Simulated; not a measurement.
# ZnO, PBE: a self-consistent calculation at fixed positions

Program: an electronic-structure code (development build), plane waves with its own PAW datasets. The cell is a known structure type with other elements put in, then strained and with its atoms displaced. It was generated, and needn't be a real material.

## Input

Lengths are in Å, energies in eV and positions fractional. Keys for the starting density, mixing and convergence are left out.

```yaml
crystal:
  lattice:
    - [-0.047023, 2.156498, 2.099671]
    - [2.128525, -0.012229, 2.064877]
    - [2.106152, 2.099331, 0.010144]
  atoms:
    - { symbol: Zn, position: [0.053475, 0.988238, 0.020175] }
    - { symbol: O, position: [0.553898, 0.477543, 0.45662] }
kpoints:
  mp_grid: { grid: [7, 7, 7], shift: [0.5, 0.0, 0.5] }
magnetization:
  spin_polarized: false
scf:
  occupations: { method: fermi_dirac }
  lower_state_search: "off"
hamiltonian:
  pseudopotentials: { kind: paw }
  xc: pbe
basis:
  ecutwfc: 420
```

## Result

- Free energy: -3886.4211 eV per cell, -1943.2105 eV per atom (its zero depends on the PAW datasets)
- Energy extrapolated to zero smearing: -3886.4211 eV per cell
- Valence electrons: 18
- k-points at the start of the run: 172
- Spin: not polarised

Electrons near each atom are the smooth valence density's integral over a sphere (radii in Å: Zn 1.40, O 0.95). The spheres may overlap, only waves up to 11 Å⁻¹ are summed, and the values aren't ionic charges.

| Atom | Electrons |
|---|---|
| Zn 1 | 11.71 |
| O 2 | 5.73 |

Long-wave Fourier components of the smooth valence density, as its integral over the cell times exp(-iG·r), in electrons:

| h k l | d, Å | Re | Im |
|---|---|---|---|
| 1 0 0 | 2.497 | 3.46 | -1.20 |
| 0 1 0 | 2.442 | 3.66 | 0.01 |
| 1 1 1 | 2.426 | 3.09 | -3.11 |
| 0 0 1 | 2.410 | 3.71 | -1.96 |
| 0 1 1 | 2.140 | 9.83 | 0.96 |
| 1 0 1 | 2.133 | 9.36 | -3.26 |
| 1 1 0 | 2.077 | 9.55 | -2.35 |
| 1 -1 0 | 1.536 | 6.30 | -2.88 |
| 2 1 1 | 1.504 | 5.43 | -3.74 |
| 1 0 -1 | 1.499 | 6.27 | -2.04 |
| 1 1 2 | 1.487 | 5.88 | -1.81 |
| 1 2 1 | 1.482 | 6.31 | -1.13 |
| 0 1 -1 | 1.472 | 6.41 | 0.74 |
| 1 -1 -1 | 1.305 | 3.09 | -0.32 |

This state isn't known to be the ground state.
